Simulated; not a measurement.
# FeAsAu4, PBE: a self-consistent calculation at fixed positions

Program: an electronic-structure code (development build), plane waves with its own PAW datasets. The cell is a known structure type with other elements put in, at an estimated volume. It was generated, and needn't be a real material.

## Input

Lengths are in Å, energies in eV and positions fractional. Keys for the starting density, mixing and convergence are left out.

```yaml
crystal:
  lattice:
    - [-2.877097, 2.877097, 3.89876]
    - [2.877097, -2.877097, 3.89876]
    - [2.877097, 2.877097, -3.89876]
  atoms:
    - { symbol: Fe, position: [0.0, 0.0, 0.0] }
    - { symbol: As, position: [0.25, 0.75, 0.5] }
    - { symbol: Au, position: [0.389, 0.35, 0.503] }
    - { symbol: Au, position: [0.65, 0.153, 0.039] }
    - { symbol: Au, position: [0.847, 0.886, 0.497] }
    - { symbol: Au, position: [0.114, 0.611, 0.961] }
kpoints:
  mp_grid: { grid: [4, 4, 5], shift: [0.5, 0.5, 0.5] }
magnetization:
  spin_polarized: false
scf:
  occupations: { method: gaussian, width: 0.1677 }
  lower_state_search: "off"
hamiltonian:
  pseudopotentials: { kind: paw }
  xc: pbe
basis:
  ecutwfc: 420
```

## Result

- Free energy: -61927.8719 eV per cell, -10321.3120 eV per atom (its zero depends on the PAW datasets)
- Energy extrapolated to zero smearing: -61927.8026 eV per cell
- Valence electrons: 107
- k-points at the start of the run: 40
- Spin: not polarised

Electrons near each atom are the smooth valence density's integral over a sphere (radii in Å: Fe 1.40, As 1.40, Au 1.40). The spheres may overlap, only waves up to 11 Å⁻¹ are summed, and the values aren't ionic charges.

| Atom | Electrons |
|---|---|
| Fe 1 | 16.43 |
| As 2 | 14.26 |
| Au 3 | 17.88 |
| Au 4 | 17.88 |
| Au 5 | 17.88 |
| Au 6 | 17.88 |

Long-wave Fourier components of the smooth valence density, as its integral over the cell times exp(-iG·r), in electrons:

| h k l | d, Å | Re | Im |
|---|---|---|---|
| 0 1 0 | 4.630 | 13.3 | 7.27 |
| 0 1 -1 | 4.630 | 13.3 | -7.27 |
| 1 0 0 | 4.630 | 13.3 | -7.27 |
| 1 0 -1 | 4.630 | 13.3 | 7.27 |
| 0 0 1 | 4.069 | 0.55 | 0.00 |
| 1 -1 0 | 4.069 | 0.55 | 0.00 |
| 1 1 -1 | 3.899 | 6.38 | 0.00 |
| 1 -1 1 | 2.877 | -22.9 | 0.00 |
| 1 -1 -1 | 2.877 | -22.9 | 0.00 |
| 0 2 -1 | 2.815 | 20.5 | -43.2 |
| 1 1 0 | 2.815 | 20.5 | 43.2 |
| 1 1 -2 | 2.815 | 20.5 | 43.2 |
| 2 0 -1 | 2.815 | 20.5 | -43.2 |
| 0 1 1 | 2.444 | 3.70 | -11.8 |

This state isn't known to be the ground state.
